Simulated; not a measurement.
# F2Hg6, PBE: a self-consistent calculation at fixed positions

Program: an electronic-structure code (development build), plane waves with its own PAW datasets. The cell is a known structure type with other elements put in, at an estimated volume. It was generated, and needn't be a real material.

## Input

Lengths are in Å, energies in eV and positions fractional. Keys for the starting density, mixing and convergence are left out.

```yaml
crystal:
  lattice:
    - [5.130017, 0.0, 0.0]
    - [-2.565008, 4.442728, 0.0]
    - [0.0, 0.0, 9.095353]
  atoms:
    - { symbol: F, position: [0.3333, 0.6667, 0.25] }
    - { symbol: F, position: [0.6666, 0.3333, 0.75] }
    - { symbol: Hg, position: [0.0, 0.0, 0.25] }
    - { symbol: Hg, position: [0.0, 0.0, 0.75] }
    - { symbol: Hg, position: [0.3333, 0.6667, 0.5833] }
    - { symbol: Hg, position: [0.6666, 0.3333, 0.0833] }
    - { symbol: Hg, position: [0.3333, 0.6667, 0.9167] }
    - { symbol: Hg, position: [0.6667, 0.3334, 0.4167] }
kpoints:
  mp_grid: { grid: [4, 4, 2], shift: [0.0, 0.0, 0.5] }
magnetization:
  spin_polarized: false
scf:
  occupations: { method: fermi_dirac }
  lower_state_search: "off"
hamiltonian:
  pseudopotentials: { kind: paw }
  xc: pbe
basis:
  ecutwfc: 420
```

## Result

- Free energy: -84494.7219 eV per cell, -10561.8402 eV per atom (its zero depends on the PAW datasets)
- Energy extrapolated to zero smearing: -84494.6409 eV per cell
- Valence electrons: 134
- k-points at the start of the run: 16
- Spin: not polarised

Electrons near each atom are the smooth valence density's integral over a sphere (radii in Å: F 0.96, Hg 1.40). The spheres may overlap, only waves up to 11 Å⁻¹ are summed, and the values aren't ionic charges.

| Atom | Electrons |
|---|---|
| F 1 | 6.58 |
| F 2 | 6.58 |
| Hg 3 | 18.38 |
| Hg 4 | 18.38 |
| Hg 5 | 18.40 |
| Hg 6 | 18.40 |
| Hg 7 | 18.40 |
| Hg 8 | 18.40 |

Long-wave Fourier components of the smooth valence density, as its integral over the cell times exp(-iG·r), in electrons:

| h k l | d, Å | Re | Im |
|---|---|---|---|
| 0 0 2 | 4.548 | -13.0 | 0.00 |
| 0 1 0 | 4.443 | -6.45 | 0.00 |
| 1 0 0 | 4.443 | -6.45 | -0.01 |
| 1 -1 0 | 4.443 | -6.46 | -0.01 |
| 0 1 1 | 3.992 | -15.3 | 0.00 |
| 0 1 -1 | 3.992 | 15.3 | -0.01 |
| 1 0 1 | 3.992 | 15.3 | 0.00 |
| 1 0 -1 | 3.992 | -15.3 | 0.00 |
| 1 -1 1 | 3.992 | -15.3 | 0.00 |
| 1 -1 -1 | 3.992 | 15.3 | 0.00 |
| 0 1 2 | 3.178 | -33.6 | 0.00 |
| 0 1 -2 | 3.178 | -33.6 | 0.01 |
| 1 0 2 | 3.178 | -33.6 | 0.01 |
| 1 0 -2 | 3.178 | -33.6 | -0.01 |

This state isn't known to be the ground state.
